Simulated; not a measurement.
# Rh3Pa, PBE: a self-consistent calculation at fixed positions

Program: an electronic-structure code (development build), plane waves with its own PAW datasets. The cell is strained, with displaced atoms. It was generated, and needn't be a real material.

## Input

Lengths are in Å, energies in eV and positions fractional. Keys for the starting density, mixing and convergence are left out.

```yaml
crystal:
  lattice:
    - [4.017097, 0.022312, -0.009576]
    - [0.022312, 4.078443, 0.00605]
    - [-0.009576, 0.00605, 4.086492]
  atoms:
    - { symbol: Rh, position: [0.972865, 0.525969, 0.442375] }
    - { symbol: Rh, position: [0.468425, 0.962406, 0.45763] }
    - { symbol: Rh, position: [0.482277, 0.537306, 0.090297] }
    - { symbol: Pa, position: [0.963326, 0.966588, 0.969007] }
kpoints:
  mp_grid: { grid: [5, 5, 5], shift: [0.5, 0.5, 0.5] }
magnetization:
  spin_polarized: false
scf:
  occupations: { method: fermi_dirac }
  lower_state_search: "off"
hamiltonian:
  pseudopotentials: { kind: paw }
  xc: pbe
basis:
  ecutwfc: 420
```

## Result

- Free energy: -32857.8735 eV per cell, -8214.4684 eV per atom (its zero depends on the PAW datasets)
- Energy extrapolated to zero smearing: -32857.8073 eV per cell
- Valence electrons: 64
- k-points at the start of the run: 63
- Spin: not polarised

Electrons near each atom are the smooth valence density's integral over a sphere (radii in Å: Rh 1.40, Pa 1.40). The spheres may overlap, only waves up to 11 Å⁻¹ are summed, and the values aren't ionic charges.

| Atom | Electrons |
|---|---|
| Rh 1 | 16.63 |
| Rh 2 | 16.63 |
| Rh 3 | 16.78 |
| Pa 4 | 10.01 |

Long-wave Fourier components of the smooth valence density, as its integral over the cell times exp(-iG·r), in electrons:

| h k l | d, Å | Re | Im |
|---|---|---|---|
| 0 0 1 | 4.086 | -6.71 | -13.8 |
| 0 1 0 | 4.078 | -5.82 | 9.81 |
| 1 0 0 | 4.017 | -5.90 | -0.16 |
| 0 1 1 | 2.891 | -2.12 | 6.23 |
| 0 1 -1 | 2.882 | -6.84 | -8.09 |
| 1 1 0 | 2.878 | -5.55 | -3.81 |
| 1 0 -1 | 2.872 | -3.58 | -4.98 |
| 1 0 1 | 2.858 | -4.99 | 5.61 |
| 1 -1 0 | 2.846 | -6.02 | 0.55 |
| 1 1 -1 | 2.354 | 26.2 | 2.70 |
| 1 1 1 | 2.351 | 22.7 | 4.65 |
| 1 -1 -1 | 2.341 | 23.9 | 3.38 |
| 1 -1 1 | 2.329 | 24.9 | 5.92 |
| 0 0 2 | 2.043 | 15.5 | 2.40 |

This state isn't known to be the ground state.
